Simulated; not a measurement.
# Cl7Be4Te, PBE: a self-consistent calculation at fixed positions

Program: an electronic-structure code (development build), plane waves with its own PAW datasets. The cell is a known structure type with other elements put in, at an estimated volume. It was generated, and needn't be a real material.

## Input

Lengths are in Å, energies in eV and positions fractional. Keys for the starting density, mixing and convergence are left out.

```yaml
crystal:
  lattice:
    - [0.0, 4.810363, 4.810363]
    - [4.810363, 0.0, 4.810363]
    - [4.810363, 4.810363, 0.0]
  atoms:
    - { symbol: Cl, position: [0.75, 0.75, 0.75] }
    - { symbol: Cl, position: [0.7468, 0.2532, 0.2532] }
    - { symbol: Cl, position: [0.7468, 0.2532, 0.7468] }
    - { symbol: Cl, position: [0.2532, 0.7468, 0.7468] }
    - { symbol: Cl, position: [0.2532, 0.7468, 0.2532] }
    - { symbol: Cl, position: [0.7468, 0.7468, 0.2532] }
    - { symbol: Cl, position: [0.2532, 0.2532, 0.7468] }
    - { symbol: Be, position: [0.627, 0.627, 0.627] }
    - { symbol: Be, position: [0.119, 0.627, 0.627] }
    - { symbol: Be, position: [0.627, 0.627, 0.119] }
    - { symbol: Be, position: [0.627, 0.119, 0.627] }
    - { symbol: Te, position: [0.0, 0.0, 0.0] }
kpoints:
  mp_grid: { grid: [3, 3, 3], shift: [0.0, 0.0, 0.0] }
magnetization:
  spin_polarized: false
scf:
  occupations: { method: fermi_dirac }
  lower_state_search: "off"
hamiltonian:
  pseudopotentials: { kind: paw }
  xc: pbe
basis:
  ecutwfc: 420
```

## Result

- Free energy: -14905.2153 eV per cell, -1242.1013 eV per atom (its zero depends on the PAW datasets)
- Energy extrapolated to zero smearing: -14905.1030 eV per cell
- Valence electrons: 73
- k-points at the start of the run: 4
- Spin: not polarised

Electrons near each atom are the smooth valence density's integral over a sphere (radii in Å: Cl 1.28, Be 1.31, Te 1.40). The spheres may overlap, only waves up to 11 Å⁻¹ are summed, and the values aren't ionic charges.

| Atom | Electrons |
|---|---|
| Cl 1 | 6.46 |
| Cl 2 | 6.42 |
| Cl 3 | 6.42 |
| Cl 4 | 6.42 |
| Cl 5 | 6.42 |
| Cl 6 | 6.42 |
| Cl 7 | 6.42 |
| Be 8 | 2.40 |
| Be 9 | 2.40 |
| Be 10 | 2.40 |
| Be 11 | 2.40 |
| Te 12 | 14.60 |

Long-wave Fourier components of the smooth valence density, as its integral over the cell times exp(-iG·r), in electrons:

| h k l | d, Å | Re | Im |
|---|---|---|---|
| 0 0 1 | 5.554 | 10.8 | 7.42 |
| 0 1 0 | 5.554 | 10.8 | 7.42 |
| 1 0 0 | 5.554 | 10.8 | 7.42 |
| 1 1 1 | 5.554 | 10.8 | -7.42 |
| 0 1 1 | 4.810 | 18.1 | 0.00 |
| 1 0 1 | 4.810 | 18.1 | 0.00 |
| 1 1 0 | 4.810 | 18.1 | 0.00 |
| 0 1 -1 | 3.401 | 6.32 | 0.00 |
| 1 0 -1 | 3.401 | 6.32 | 0.00 |
| 1 1 2 | 3.401 | 6.32 | 0.00 |
| 1 -1 0 | 3.401 | 6.32 | 0.00 |
| 1 2 1 | 3.401 | 6.32 | 0.00 |
| 2 1 1 | 3.401 | 6.32 | 0.00 |
| 0 1 2 | 2.901 | 9.92 | -2.67 |

This state isn't known to be the ground state.
